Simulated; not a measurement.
# As2Ti2Li2, PBEsol with spin-orbit coupling: a self-consistent calculation at fixed positions

Program: an electronic-structure code (development build), plane waves with its own PAW datasets. The cell is a known structure type with other elements put in, at an estimated volume. It was generated, and needn't be a real material.

## Input

Lengths are in Å, energies in eV and positions fractional. Keys for the starting density, mixing and convergence are left out.

```yaml
crystal:
  lattice:
    - [3.89876017, 0.0, 0.0]
    - [0.0, 3.89876017, 0.0]
    - [0.0, 0.0, 6.53459925]
  atoms:
    - { symbol: As, position: [0.25, 0.25, 0.23626] }
    - { symbol: As, position: [0.75, 0.75, 0.76374] }
    - { symbol: Ti, position: [0.75, 0.25, 0.0], spin: 1, spin_axis: [0.0, 0.0, 1.0] }
    - { symbol: Ti, position: [0.25, 0.75, 0.0], spin: 1, spin_axis: [0.0, 0.0, 1.0] }
    - { symbol: Li, position: [0.25, 0.25, 0.655] }
    - { symbol: Li, position: [0.75, 0.75, 0.345] }
kpoints:
  mp_grid: { grid: [5, 5, 3], shift: [0.0, 0.0, 0.5] }
magnetization:
  noncollinear: true
  spin_orbit: true
scf:
  occupations: { method: methfessel_paxton, width: 0.2838 }
hamiltonian:
  pseudopotentials: { kind: paw_fr }
  xc: pbesol
basis:
  ecutwfc: 420
```

## Result

- Free energy: -14984.1444 eV per cell, -2497.3574 eV per atom (its zero depends on the PAW datasets)
- Energy extrapolated to zero smearing: -14984.1473 eV per cell
- Valence electrons: 60
- k-points at the start of the run: 12
- Spin: spinor wavefunctions, with every site's spin moment under 0.01 μB

Electrons near each atom are the smooth valence density's integral over a sphere (radii in Å: As 1.40, Ti 1.40, Li 1.40). The spheres may overlap, only waves up to 11 Å⁻¹ are summed, and the values aren't ionic charges.

| Atom | Electrons |
|---|---|
| As 1 | 14.43 |
| As 2 | 14.43 |
| Ti 3 | 11.31 |
| Ti 4 | 11.31 |
| Li 5 | 2.71 |
| Li 6 | 2.71 |

Long-wave Fourier components of the smooth valence density, as its integral over the cell times exp(-iG·r), in electrons:

| h k l | d, Å | Re | Im |
|---|---|---|---|
| 0 0 1 | 6.535 | 20.8 | 0.00 |
| 0 1 1 | 3.348 | -18.3 | 0.00 |
| 0 1 -1 | 3.348 | 18.3 | 0.00 |
| 1 0 1 | 3.348 | -18.3 | 0.00 |
| 1 0 -1 | 3.348 | 18.3 | 0.00 |
| 0 0 2 | 3.267 | -6.82 | 0.00 |
| 1 1 0 | 2.757 | -9.05 | 0.00 |
| 1 -1 0 | 2.757 | 9.05 | 0.00 |
| 1 1 1 | 2.540 | 12.9 | 0.00 |
| 1 1 -1 | 2.540 | 12.9 | 0.00 |
| 1 -1 1 | 2.540 | -12.9 | 0.00 |
| 1 -1 -1 | 2.540 | -12.9 | 0.00 |
| 0 1 2 | 2.504 | -6.16 | 0.00 |
| 0 1 -2 | 2.504 | 6.16 | 0.00 |

This state isn't known to be the ground state.
